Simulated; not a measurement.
# K16F15N, r2SCAN: a self-consistent calculation at fixed positions

Program: an electronic-structure code (development build), plane waves with its own PAW datasets. The cell is a crystal's, with a point defect. It was generated, and needn't be a real material.

## Input

Lengths are in Å, energies in eV and positions fractional. Keys for the starting density, mixing and convergence are left out.

```yaml
crystal:
  lattice:
    - [-5.39997749, 5.39997749, 5.39997749]
    - [5.39997749, -5.39997749, 5.39997749]
    - [5.39997749, 5.39997749, -5.39997749]
  atoms:
    - { symbol: K, position: [0.98954879, 0.98954879, 0.0] }
    - { symbol: K, position: [0.98954879, 0.25, 0.73954879] }
    - { symbol: K, position: [0.0, 0.5, 0.5] }
    - { symbol: K, position: [0.0, 0.75, 0.25] }
    - { symbol: K, position: [0.25, 0.98954879, 0.73954879] }
    - { symbol: K, position: [0.25, 0.25, 0.5] }
    - { symbol: K, position: [0.25, 0.51045121, 0.26045121] }
    - { symbol: K, position: [0.25, 0.75, 0.0] }
    - { symbol: K, position: [0.5, 0.0, 0.5] }
    - { symbol: K, position: [0.51045121, 0.25, 0.26045121] }
    - { symbol: K, position: [0.51045121, 0.51045121, 0.0] }
    - { symbol: K, position: [0.5, 0.75, 0.75] }
    - { symbol: K, position: [0.75, 0.0, 0.25] }
    - { symbol: K, position: [0.75, 0.25, 0.0] }
    - { symbol: K, position: [0.75, 0.5, 0.75] }
    - { symbol: K, position: [0.75, 0.75, 0.5] }
    - { symbol: F, position: [0.5, 0.5, 0.5] }
    - { symbol: F, position: [0.5, 0.75, 0.25] }
    - { symbol: F, position: [0.5, 0.0, 0.0] }
    - { symbol: F, position: [0.5, 0.25, 0.75] }
    - { symbol: F, position: [0.75, 0.5, 0.25] }
    - { symbol: F, position: [0.75, 0.75, 0.0] }
    - { symbol: F, position: [0.75, 0.0, 0.75] }
    - { symbol: F, position: [0.75, 0.25, 0.5] }
    - { symbol: F, position: [0.0, 0.5, 0.0] }
    - { symbol: F, position: [0.0, 0.75, 0.75] }
    - { symbol: F, position: [0.0, 0.0, 0.5] }
    - { symbol: F, position: [0.0, 0.25, 0.25] }
    - { symbol: F, position: [0.25, 0.5, 0.75] }
    - { symbol: F, position: [0.25, 0.75, 0.5] }
    - { symbol: F, position: [0.25, 0.0, 0.25] }
    - { symbol: "N", position: [0.25, 0.25, 0.0], spin: 2.0 }
kpoints:
  mp_grid: { grid: [3, 3, 3], shift: [0.0, 0.0, 0.0] }
magnetization:
  spin_polarized: true
scf:
  occupations: { method: fermi_dirac, width: 0.0457 }
hamiltonian:
  pseudopotentials: { kind: paw }
  xc: r2scan
basis:
  ecutwfc: 500
```

## Result

- Free energy: -37252.5030 eV per cell, -1164.1407 eV per atom (its zero depends on the PAW datasets)
- Energy extrapolated to zero smearing: -37252.5030 eV per cell
- Valence electrons: 254
- k-points at the start of the run: 14 (the crystal's symmetry wasn't imposed)
- Spin: collinear

Electrons near each atom are the smooth valence density's integral over a sphere (radii in Å: K 1.40, F 0.96, N 1.02). The spheres may overlap, only waves up to 11 Å⁻¹ are summed, and the values aren't ionic charges. The spin moments are the program's own, from other spheres that don't overlap.

| Atom | Electrons | Spin moment, μB |
|---|---|---|
| K 1 | 7.88 | 0.00 |
| K 2 | 7.86 | 0.01 |
| K 3 | 7.86 | 0.00 |
| K 4 | 7.86 | 0.00 |
| K 5 | 7.86 | 0.01 |
| K 6 | 7.86 | 0.00 |
| K 7 | 7.86 | 0.01 |
| K 8 | 7.86 | 0.00 |
| K 9 | 7.86 | 0.00 |
| K 10 | 7.86 | 0.01 |
| K 11 | 7.88 | 0.00 |
| K 12 | 7.86 | 0.00 |
| K 13 | 7.86 | 0.00 |
| K 14 | 7.86 | 0.00 |
| K 15 | 7.86 | 0.00 |
| K 16 | 7.86 | 0.00 |
| F 17 | 6.71 | 0.00 |
| F 18 | 6.71 | 0.00 |
| F 19 | 6.71 | 0.00 |
| F 20 | 6.71 | 0.00 |
| F 21 | 6.71 | 0.00 |
| F 22 | 6.72 | 0.00 |
| F 23 | 6.71 | 0.00 |
| F 24 | 6.72 | 0.00 |
| F 25 | 6.71 | 0.00 |
| F 26 | 6.71 | 0.00 |
| F 27 | 6.71 | 0.00 |
| F 28 | 6.71 | 0.00 |
| F 29 | 6.71 | 0.00 |
| F 30 | 6.72 | 0.00 |
| F 31 | 6.71 | 0.00 |
| N 32 | 4.37 | 1.72 |

Long-wave Fourier components of the smooth valence density, as its integral over the cell times exp(-iG·r), in electrons:

| h k l | d, Å | Re | Im |
|---|---|---|---|
| 0 0 1 | 7.637 | -4.07 | 0.00 |
| 0 1 0 | 7.637 | 0.00 | 4.13 |
| 0 1 -1 | 7.637 | 0.00 | 4.13 |
| 1 0 0 | 7.637 | 0.00 | 4.13 |
| 1 0 -1 | 7.637 | 0.00 | 4.13 |
| 1 -1 0 | 7.637 | -4.07 | 0.00 |
| 1 1 -1 | 5.400 | 2.17 | 0.00 |
| 1 -1 1 | 5.400 | -1.96 | 0.00 |
| 1 -1 -1 | 5.400 | -1.96 | 0.00 |
| 0 1 1 | 4.409 | 0.00 | 3.76 |
| 0 1 -2 | 4.409 | 0.00 | 3.76 |
| 0 2 -1 | 4.409 | 3.87 | 0.00 |
| 1 0 1 | 4.409 | 0.00 | 3.76 |
| 1 0 -2 | 4.409 | 0.00 | 3.76 |

This state isn't known to be the ground state.
